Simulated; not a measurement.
# CeS2Na, r2SCANh: a self-consistent calculation at fixed positions

Program: an electronic-structure code (development build), plane waves with its own PAW datasets. The cell is a crystal's, with a point defect. It was generated, and needn't be a real material.

## Input

Lengths are in Å, energies in eV and positions fractional. Keys for the starting density, mixing and convergence are left out.

```yaml
crystal:
  lattice:
    - [1.702818, 3.117121, 0.062008]
    - [-1.848717, 3.201356, 0.079223]
    - [0.012584, -1.935408, 7.535309]
  atoms:
    - { symbol: Ce, position: [0.029327, 0.964441, 0.991575] }
    - { symbol: S, position: [0.644474, 0.580328, 0.82633] }
    - { symbol: Na, position: [0.775563, 0.888975, 0.490734] }
    - { symbol: S, position: [0.402916, 0.430451, 0.196583] }
kpoints:
  mp_grid: { grid: [4, 4, 1], shift: [0, 0, 0] }
magnetization:
  spin_polarized: false
scf:
  occupations: { method: gaussian, width: 0.0462 }
hamiltonian:
  pseudopotentials: { kind: paw }
  xc: r2scanh
basis:
  ecutwfc: 500
```

## Result

The hybrid ran on the mesh above. Its free energy and density were then corrected to a 6×6×3 mesh, by adding the change that an r2SCAN run showed between the two meshes.

- Free energy: -9893.2697 eV per cell, -2473.3174 eV per atom (its zero depends on the PAW datasets)
- Valence electrons: 33
- k-points at the start of the run: 10
- Spin: not polarised

Electrons near each atom are the smooth valence density's integral over a sphere (radii in Å: Ce 1.40, S 1.32, Na 1.40). The spheres may overlap, only waves up to 11 Å⁻¹ are summed, and the values aren't ionic charges.

| Atom | Electrons |
|---|---|
| Ce 1 | 9.89 |
| S 2 | 5.83 |
| Na 3 | 8.18 |
| S 4 | 5.62 |

Long-wave Fourier components of the smooth valence density, as its integral over the cell times exp(-iG·r), in electrons:

| h k l | d, Å | Re | Im |
|---|---|---|---|
| 0 0 1 | 7.577 | 6.04 | -0.29 |
| 0 0 2 | 3.788 | 8.39 | 2.30 |
| 0 1 0 | 3.139 | 4.76 | 5.63 |
| 1 1 -1 | 3.106 | 3.75 | -5.58 |
| 1 1 0 | 3.075 | 3.18 | 5.64 |
| 0 1 -1 | 3.018 | -0.55 | -3.20 |
| 1 0 0 | 3.012 | 1.64 | 6.34 |
| 1 0 -1 | 2.920 | 4.50 | -7.59 |
| 0 1 1 | 2.794 | -4.48 | -2.94 |
| 1 1 -2 | 2.707 | -2.90 | 5.75 |
| 1 0 1 | 2.692 | -0.90 | -5.95 |
| 1 1 1 | 2.647 | 11.2 | -5.99 |
| 0 1 -2 | 2.558 | 12.0 | 4.19 |
| 0 0 3 | 2.526 | -6.29 | 0.21 |

This state isn't known to be the ground state.
